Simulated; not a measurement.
# Bi2O6Sc, PBEsol: a self-consistent calculation at fixed positions

Program: an electronic-structure code (development build), plane waves with its own PAW datasets. The cell is disordered. It was generated, and needn't be a real material.

## Input

Lengths are in Å, energies in eV and positions fractional. Keys for the starting density, mixing and convergence are left out.

```yaml
crystal:
  lattice:
    - [5.347756, -0.272901, 0.066366]
    - [0.460819, 5.669307, 1.312566]
    - [-0.44053, -0.78225, 4.157401]
  atoms:
    - { symbol: Bi, position: [0.761489, 0.775212, 0.264764] }
    - { symbol: Bi, position: [0.480867, 0.401982, 0.914118] }
    - { symbol: O, position: [0.512248, 0.1272, 0.374236] }
    - { symbol: O, position: [0.337511, 0.996112, 0.015624] }
    - { symbol: O, position: [0.97883, 0.858669, 0.780874] }
    - { symbol: O, position: [0.310707, 0.81827, 0.642513] }
    - { symbol: O, position: [0.196171, 0.70361, 0.103972] }
    - { symbol: O, position: [0.633118, 0.011623, 0.783638] }
    - { symbol: Sc, position: [0.962049, 0.280594, 0.539689] }
kpoints:
  mp_grid: { grid: [4, 3, 4], shift: [0.5, 0.5, 0.0] }
magnetization:
  spin_polarized: false
scf:
  occupations: { method: fermi_dirac }
  lower_state_search: "off"
hamiltonian:
  pseudopotentials: { kind: paw }
  xc: pbesol
basis:
  ecutwfc: 420
```

## Result

- Free energy: -29940.8820 eV per cell, -3326.7647 eV per atom (its zero depends on the PAW datasets)
- Energy extrapolated to zero smearing: -29940.7790 eV per cell
- Valence electrons: 77
- k-points at the start of the run: 24
- Spin: not polarised

Electrons near each atom are the smooth valence density's integral over a sphere (radii in Å: Bi 1.40, O 0.95, Sc 1.40). The spheres may overlap, only waves up to 11 Å⁻¹ are summed, and the values aren't ionic charges.

| Atom | Electrons |
|---|---|
| Bi 1 | 12.65 |
| Bi 2 | 12.72 |
| O 3 | 5.41 |
| O 4 | 5.31 |
| O 5 | 5.37 |
| O 6 | 5.28 |
| O 7 | 5.35 |
| O 8 | 5.40 |
| Sc 9 | 9.19 |

Long-wave Fourier components of the smooth valence density, as its integral over the cell times exp(-iG·r), in electrons:

| h k l | d, Å | Re | Im |
|---|---|---|---|
| 0 1 0 | 5.831 | 9.28 | 6.55 |
| 1 0 0 | 5.334 | -9.17 | 2.76 |
| 0 0 1 | 4.236 | 4.74 | 3.69 |
| 1 1 0 | 4.006 | -0.53 | 8.65 |
| 1 -1 0 | 3.869 | -1.00 | -4.98 |
| 0 1 1 | 3.487 | 3.41 | 6.84 |
| 1 0 -1 | 3.460 | -16.3 | -6.71 |
| 0 1 -1 | 3.370 | -10.3 | 3.66 |
| 1 0 1 | 3.191 | -4.86 | -7.65 |
| 1 -1 -1 | 2.984 | 8.24 | -7.27 |
| 1 1 -1 | 2.967 | 6.19 | -2.83 |
| 0 2 0 | 2.915 | -9.10 | 12.0 |
| 1 1 1 | 2.857 | 5.29 | 21.3 |
| 1 -1 1 | 2.744 | 5.01 | -11.9 |

This state isn't known to be the ground state.
